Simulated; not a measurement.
# DyPd3, a composed functional: a self-consistent calculation at fixed positions

Program: an electronic-structure code (development build), plane waves with its own PAW datasets. The cell matches entry 1527347 of the Crystallography Open Database, at 1.012 times its volume per atom.

## Input

Lengths are in Å, energies in eV and positions fractional. Keys for the starting density, mixing and convergence are left out.

```yaml
crystal:
  lattice:
    - [4.08185072, 0.0, 0.0]
    - [0.0, 4.08185072, 0.0]
    - [0.0, 0.0, 4.08185072]
  atoms:
    - { symbol: Dy, position: [0.0, 0.0, 0.0], spin: 5.0 }
    - { symbol: Pd, position: [0.0, 0.5, 0.5], spin: 1.0 }
    - { symbol: Pd, position: [0.5, 0.0, 0.5], spin: 1.0 }
    - { symbol: Pd, position: [0.5, 0.5, 0.0], spin: 1.0 }
kpoints:
  mp_grid: { grid: [3, 3, 3], shift: [0, 0, 0] }
magnetization:
  spin_polarized: true
scf:
  occupations: { method: fermi_dirac }
  lower_state_search: full
hamiltonian:
  pseudopotentials: { kind: paw }
  xc: { exchange: pbe, correlation: pbe, exx: { coeff: 0.315 } }
basis:
  ecutwfc: 420
```

## Result

The hybrid ran on the mesh above. Its free energy and density were then corrected to a 5×5×5 mesh, by adding the change that a PBE run showed between the two meshes.

- Free energy: -31534.1908 eV per cell, -7883.5477 eV per atom (its zero depends on the PAW datasets)
- Valence electrons: 74
- Spin: collinear
- Total spin moment of the cell: about 5.2 μB

Electrons near each atom are the smooth valence density's integral over a sphere (radii in Å: Dy 1.40, Pd 1.40). The spheres may overlap, only waves up to 11 Å⁻¹ are summed, and the values aren't ionic charges. The spin moments are the program's own, from other spheres that don't overlap.

| Atom | Electrons | Spin moment, μB |
|---|---|---|
| Dy 1 | 17.82 | 5.06 |
| Pd 2 | 17.42 | 0.04 |
| Pd 3 | 17.42 | 0.04 |
| Pd 4 | 17.42 | 0.02 |

Long-wave Fourier components of the smooth valence density, as its integral over the cell times exp(-iG·r), in electrons:

| h k l | d, Å | Re | Im |
|---|---|---|---|
| 0 0 1 | 4.082 | 0.81 | 0.00 |
| 0 1 0 | 4.082 | 0.79 | 0.00 |
| 1 0 0 | 4.082 | 0.79 | 0.00 |
| 0 1 1 | 2.886 | 0.78 | 0.00 |
| 0 1 -1 | 2.886 | 0.78 | 0.00 |
| 1 0 1 | 2.886 | 0.78 | 0.00 |
| 1 0 -1 | 2.886 | 0.79 | 0.00 |
| 1 1 0 | 2.886 | 0.77 | 0.00 |
| 1 -1 0 | 2.886 | 0.77 | 0.00 |
| 1 1 1 | 2.357 | 37.9 | 0.00 |
| 1 1 -1 | 2.357 | 37.9 | 0.00 |
| 1 -1 1 | 2.357 | 37.9 | 0.00 |
| 1 -1 -1 | 2.357 | 37.9 | 0.00 |
| 0 0 2 | 2.041 | 31.7 | 0.00 |

This state isn't known to be the ground state. An open f shell has many self-consistent states, and a run often ends in a higher one.
